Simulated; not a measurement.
# Te2O4La4, a composed functional: a self-consistent calculation at fixed positions

Program: an electronic-structure code (development build), plane waves with its own PAW datasets. The cell is a slab in vacuum. It was generated, and needn't be a real material.

## Input

Lengths are in Å, energies in eV and positions fractional. Keys for the starting density, mixing and convergence are left out.

```yaml
crystal:
  lattice:
    - [7.223657, 0.0, 0.0]
    - [1.127791, -3.864516, 0.0]
    - [0.0, 0.0, 23.25270715]
  atoms:
    - { symbol: Te, position: [0.079393, 0.990294, 0.41151575] }
    - { symbol: Te, position: [0.335195, 0.891763, 0.57085229] }
    - { symbol: O, position: [0.667471, 0.651492, 0.45601328] }
    - { symbol: O, position: [0.880895, 0.627527, 0.62175945] }
    - { symbol: O, position: [0.561796, 0.235836, 0.37876554] }
    - { symbol: O, position: [0.773526, 0.159927, 0.53528091] }
    - { symbol: La, position: [0.496779, 0.262708, 0.47268879] }
    - { symbol: La, position: [0.720164, 0.178985, 0.63445117] }
    - { symbol: La, position: [0.707708, 0.681284, 0.36554884] }
    - { symbol: La, position: [0.933563, 0.602961, 0.52214993] }
kpoints:
  mp_grid: { grid: [3, 5, 1], shift: [0.0, 0.5, 0.0] }
magnetization:
  spin_polarized: false
scf:
  occupations: { method: fermi_dirac }
  lower_state_search: "off"
hamiltonian:
  pseudopotentials: { kind: paw }
  xc: { exchange: { pbe: 0.77, rpw86: 0.23 }, correlation: pbe }
efield:
  axis: 3
  dipole_correction: true
basis:
  ecutwfc: 420
```

## Result

- Free energy: -41327.3351 eV per cell, -4132.7335 eV per atom (its zero depends on the PAW datasets)
- Energy extrapolated to zero smearing: -41327.3199 eV per cell
- Valence electrons: 100
- k-points at the start of the run: 8
- Spin: not polarised

Electrons near each atom are the smooth valence density's integral over a sphere (radii in Å: Te 1.40, O 0.95, La 1.40). The spheres may overlap, only waves up to 11 Å⁻¹ are summed, and the values aren't ionic charges.

| Atom | Electrons |
|---|---|
| Te 1 | 14.16 |
| Te 2 | 14.19 |
| O 3 | 5.77 |
| O 4 | 5.66 |
| O 5 | 5.72 |
| O 6 | 5.73 |
| La 7 | 8.37 |
| La 8 | 8.29 |
| La 9 | 8.45 |
| La 10 | 8.33 |

Long-wave Fourier components of the smooth valence density, as its integral over the cell times exp(-iG·r), in electrons:

| h k l | d, Å | Re | Im |
|---|---|---|---|
| 0 0 1 | 23.253 | -83.7 | -2.21 |
| 0 0 2 | 11.626 | 44.5 | 3.07 |
| 0 0 3 | 7.751 | -4.05 | -1.87 |
| 1 0 0 | 6.934 | -2.40 | 17.6 |
| 1 0 1 | 6.645 | 1.86 | -11.3 |
| 1 0 -1 | 6.645 | 1.90 | -13.1 |
| 1 0 2 | 5.955 | -1.70 | 0.30 |
| 1 0 -2 | 5.955 | -0.22 | 0.88 |
| 0 0 4 | 5.813 | -19.4 | -0.98 |
| 1 0 3 | 5.168 | 3.23 | 5.38 |
| 1 0 -3 | 5.168 | -1.51 | 9.23 |
| 0 0 5 | 4.651 | 21.6 | 4.25 |
| 1 0 4 | 4.455 | -6.25 | -0.93 |
| 1 0 -4 | 4.455 | 2.16 | -8.72 |

This state isn't known to be the ground state.
